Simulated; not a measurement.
# ScB12, r2SCAN: a self-consistent calculation at fixed positions

Program: an electronic-structure code (development build), plane waves with its own PAW datasets. The cell is strained, with displaced atoms. It was generated, and needn't be a real material.

## Input

Lengths are in Å, energies in eV and positions fractional. Keys for the starting density, mixing and convergence are left out.

```yaml
crystal:
  lattice:
    - [-0.022302, 3.690134, 3.738577]
    - [3.546011, -0.008586, 3.72486]
    - [3.662207, 3.792614, -0.124782]
  atoms:
    - { symbol: Sc, position: [0.973867, 0.020138, 0.998112] }
    - { symbol: B, position: [0.847637, 0.471226, 0.53448] }
    - { symbol: B, position: [0.837655, 0.49352, 0.168] }
    - { symbol: B, position: [0.492597, 0.814906, 0.183349] }
    - { symbol: B, position: [0.466126, 0.830897, 0.532545] }
    - { symbol: B, position: [0.18421, 0.468698, 0.492837] }
    - { symbol: B, position: [0.467412, 0.233072, 0.447204] }
    - { symbol: B, position: [0.467434, 0.217917, 0.797633] }
    - { symbol: B, position: [0.144381, 0.518477, 0.864118] }
    - { symbol: B, position: [0.142393, 0.820858, 0.512473] }
    - { symbol: B, position: [0.493008, 0.47956, 0.831554] }
    - { symbol: B, position: [0.518015, 0.455779, 0.179175] }
    - { symbol: B, position: [0.798529, 0.178037, 0.511745] }
kpoints:
  mp_grid: { grid: [4, 4, 4], shift: [0.0, 0.0, 0.5] }
magnetization:
  spin_polarized: false
scf:
  occupations: { method: fermi_dirac, width: 0.0478 }
  lower_state_search: "off"
hamiltonian:
  pseudopotentials: { kind: paw }
  xc: r2scan
basis:
  ecutwfc: 500
```

## Result

- Free energy: -4015.4756 eV per cell, -308.8827 eV per atom (its zero depends on the PAW datasets)
- Energy extrapolated to zero smearing: -4015.4727 eV per cell
- Valence electrons: 47
- k-points at the start of the run: 32
- Spin: not polarised

Electrons near each atom are the smooth valence density's integral over a sphere (radii in Å: Sc 1.40, B 1.15). The spheres may overlap, only waves up to 11 Å⁻¹ are summed, and the values aren't ionic charges.

| Atom | Electrons |
|---|---|
| Sc 1 | 9.54 |
| B 2 | 3.40 |
| B 3 | 3.52 |
| B 4 | 3.19 |
| B 5 | 3.22 |
| B 6 | 3.95 |
| B 7 | 4.31 |
| B 8 | 3.72 |
| B 9 | 3.64 |
| B 10 | 3.40 |
| B 11 | 3.79 |
| B 12 | 3.92 |
| B 13 | 3.56 |

Long-wave Fourier components of the smooth valence density, as its integral over the cell times exp(-iG·r), in electrons:

| h k l | d, Å | Re | Im |
|---|---|---|---|
| 0 0 1 | 4.423 | 1.52 | 0.30 |
| 1 0 0 | 4.265 | 1.90 | 0.37 |
| 0 1 0 | 4.239 | 0.02 | -2.93 |
| 1 1 1 | 4.232 | 2.34 | 0.28 |
| 1 1 0 | 3.791 | 8.46 | 1.50 |
| 1 0 1 | 3.744 | 7.99 | 2.31 |
| 0 1 1 | 3.613 | 6.48 | -0.18 |
| 0 1 -1 | 2.703 | 2.90 | -0.10 |
| 1 0 -1 | 2.665 | 2.85 | 0.79 |
| 1 1 2 | 2.632 | 0.92 | 0.42 |
| 2 1 1 | 2.626 | 2.33 | 1.06 |
| 1 2 1 | 2.568 | 2.19 | -1.32 |
| 1 -1 0 | 2.568 | 2.73 | 0.47 |
| 1 1 -1 | 2.321 | 6.71 | -0.16 |

This state isn't known to be the ground state.
